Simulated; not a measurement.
# Zn4Ca2Sb4Ni, PBEsol: a self-consistent calculation at fixed positions

Program: an electronic-structure code (development build), plane waves with its own PAW datasets. The cell is a crystal's, with a point defect. It was generated, and needn't be a real material.

## Input

Lengths are in Å, energies in eV and positions fractional. Keys for the starting density, mixing and convergence are left out.

```yaml
crystal:
  lattice:
    - [6.829084, 3.926622, -0.060032]
    - [-2.239386, 3.862578, 0.084456]
    - [4.412814, 0.125823, 7.533712]
  atoms:
    - { symbol: Zn, position: [0.345045, 0.323676, 0.636904] }
    - { symbol: Zn, position: [0.869129, 0.834045, 0.613409] }
    - { symbol: Zn, position: [0.153578, 0.154282, 0.360704] }
    - { symbol: Zn, position: [0.650922, 0.691568, 0.367811] }
    - { symbol: Ca, position: [0.997485, 0.017347, 0.01419] }
    - { symbol: Ca, position: [0.49919, 0.518073, 0.992295] }
    - { symbol: Sb, position: [0.039227, 0.638324, 0.259659] }
    - { symbol: Sb, position: [0.536763, 0.127147, 0.248471] }
    - { symbol: Sb, position: [0.470694, 0.871255, 0.733208] }
    - { symbol: Sb, position: [0.956384, 0.388915, 0.749075] }
    - { symbol: Ni, position: [0.257317, 0.718731, 0.492131] }
kpoints:
  mp_grid: { grid: [3, 4, 3], shift: [0.0, 0.0, 0.0] }
magnetization:
  spin_polarized: false
scf:
  occupations: { method: fermi_dirac }
  lower_state_search: "off"
hamiltonian:
  pseudopotentials: { kind: paw }
  xc: pbesol
basis:
  ecutwfc: 420
```

## Result

- Free energy: -48151.1627 eV per cell, -4377.3784 eV per atom (its zero depends on the PAW datasets)
- Energy extrapolated to zero smearing: -48151.1105 eV per cell
- Valence electrons: 146
- k-points at the start of the run: 19
- Spin: not polarised

Electrons near each atom are the smooth valence density's integral over a sphere (radii in Å: Zn 1.40, Ca 1.40, Sb 1.40, Ni 1.38). The spheres may overlap, only waves up to 11 Å⁻¹ are summed, and the values aren't ionic charges.

| Atom | Electrons |
|---|---|
| Zn 1 | 11.19 |
| Zn 2 | 11.18 |
| Zn 3 | 11.22 |
| Zn 4 | 11.15 |
| Ca 5 | 8.37 |
| Ca 6 | 8.40 |
| Sb 7 | 13.27 |
| Sb 8 | 13.19 |
| Sb 9 | 13.20 |
| Sb 10 | 13.17 |
| Ni 11 | 17.24 |

Long-wave Fourier components of the smooth valence density, as its integral over the cell times exp(-iG·r), in electrons:

| h k l | d, Å | Re | Im |
|---|---|---|---|
| 0 0 1 | 7.601 | -32.3 | -2.29 |
| 1 0 0 | 7.037 | 0.04 | -17.1 |
| 1 0 1 | 6.951 | -1.09 | 16.0 |
| 0 1 0 | 4.326 | -0.71 | 17.6 |
| 1 0 -1 | 4.292 | 0.61 | 16.6 |
| 0 1 -1 | 4.239 | -1.27 | -14.2 |
| 1 0 2 | 4.233 | 1.24 | -12.9 |
| 2 0 1 | 3.938 | -11.8 | -0.20 |
| 1 -1 1 | 3.888 | -14.5 | -2.72 |
| 1 1 0 | 3.877 | -9.83 | 2.46 |
| 0 0 2 | 3.801 | -16.6 | -0.32 |
| 1 -1 0 | 3.519 | 0.13 | 2.92 |
| 2 0 0 | 3.519 | 23.6 | 1.62 |
| 1 1 1 | 3.490 | 19.4 | -5.59 |

This state isn't known to be the ground state.
